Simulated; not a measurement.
# F6OsPb, r2SCAN with spin-orbit coupling: a self-consistent calculation at fixed positions

Program: an electronic-structure code (development build), plane waves with its own PAW datasets. The cell is a known structure type with other elements put in, then strained and with its atoms displaced. It was generated, and needn't be a real material.

## Input

Lengths are in Å, energies in eV and positions fractional. Keys for the starting density, mixing and convergence are left out.

```yaml
crystal:
  lattice:
    - [4.640482, -0.017465, -0.065501]
    - [-0.569205, 4.712398, 0.008756]
    - [-0.613964, -0.632746, 4.563806]
  atoms:
    - { symbol: F, position: [0.236006, 0.254789, 0.843787] }
    - { symbol: F, position: [0.891521, 0.285639, 0.251881] }
    - { symbol: F, position: [0.287911, 0.877042, 0.26608] }
    - { symbol: F, position: [0.722529, 0.708129, 0.126425] }
    - { symbol: F, position: [0.760336, 0.133439, 0.721057] }
    - { symbol: F, position: [0.149941, 0.706927, 0.685742] }
    - { symbol: Os, position: [0.498512, 0.499148, 0.506754], spin: 2, spin_axis: [0.85221, 0.37092, -0.369] }
    - { symbol: Pb, position: [0.987403, 0.99159, 0.001495] }
kpoints:
  mp_grid: { grid: [4, 4, 4], shift: [0.0, 0.5, 0.0] }
magnetization:
  noncollinear: true
  spin_orbit: true
scf:
  occupations: { method: fermi_dirac }
hamiltonian:
  pseudopotentials: { kind: paw_fr }
  xc: r2scan
basis:
  ecutwfc: 500
```

## Result

- Free energy: -28108.0013 eV per cell, -3513.5002 eV per atom (its zero depends on the PAW datasets)
- Energy extrapolated to zero smearing: -28107.9953 eV per cell
- Valence electrons: 72
- k-points at the start of the run: 64
- Spin: spinor wavefunctions
- Total spin moment of the cell: about (3.3, 1.4, -1.5) μB

Electrons near each atom are the smooth valence density's integral over a sphere (radii in Å: F 0.96, Os 1.40, Pb 1.40). The spheres may overlap, only waves up to 11 Å⁻¹ are summed, and the values aren't ionic charges. The spin moments are the program's own, under a smooth weight round each atom that overlaps its neighbours', so an atom can show some of a neighbour's spin and they needn't add up to the total.

| Atom | Electrons | Spin moment (x, y, z), μB |
|---|---|---|
| F 1 | 6.83 | 0.08, 0.04, -0.04 |
| F 2 | 6.85 | 0.05, 0.02, -0.03 |
| F 3 | 6.81 | 0.08, 0.03, -0.04 |
| F 4 | 6.80 | 0.08, 0.04, -0.04 |
| F 5 | 6.88 | 0.07, 0.03, -0.03 |
| F 6 | 6.74 | 0.14, 0.06, -0.07 |
| Os 7 | 13.90 | 2.34, 1.01, -1.04 |
| Pb 8 | 13.52 | 0.02, 0.01, -0.01 |

Long-wave Fourier components of the smooth valence density, as its integral over the cell times exp(-iG·r), in electrons:

| h k l | d, Å | Re | Im |
|---|---|---|---|
| 0 1 0 | 4.665 | 1.94 | -0.11 |
| 0 0 1 | 4.555 | 1.74 | 0.62 |
| 1 0 0 | 4.544 | 5.11 | -0.41 |
| 1 -1 0 | 3.517 | 11.2 | 3.09 |
| 1 0 -1 | 3.515 | 11.3 | 1.92 |
| 0 1 -1 | 3.510 | 10.6 | -0.54 |
| 0 1 1 | 3.055 | 20.9 | -0.57 |
| 1 1 0 | 3.045 | 18.9 | -3.51 |
| 1 0 1 | 2.984 | 19.7 | 3.59 |
| 1 -1 -1 | 2.813 | 10.6 | -0.92 |
| 1 1 -1 | 2.801 | 7.40 | -4.04 |
| 1 -1 1 | 2.755 | 5.74 | 1.76 |
| 0 2 0 | 2.333 | -5.01 | -1.75 |
| 1 1 1 | 2.326 | -23.9 | -1.17 |

This state isn't known to be the ground state.
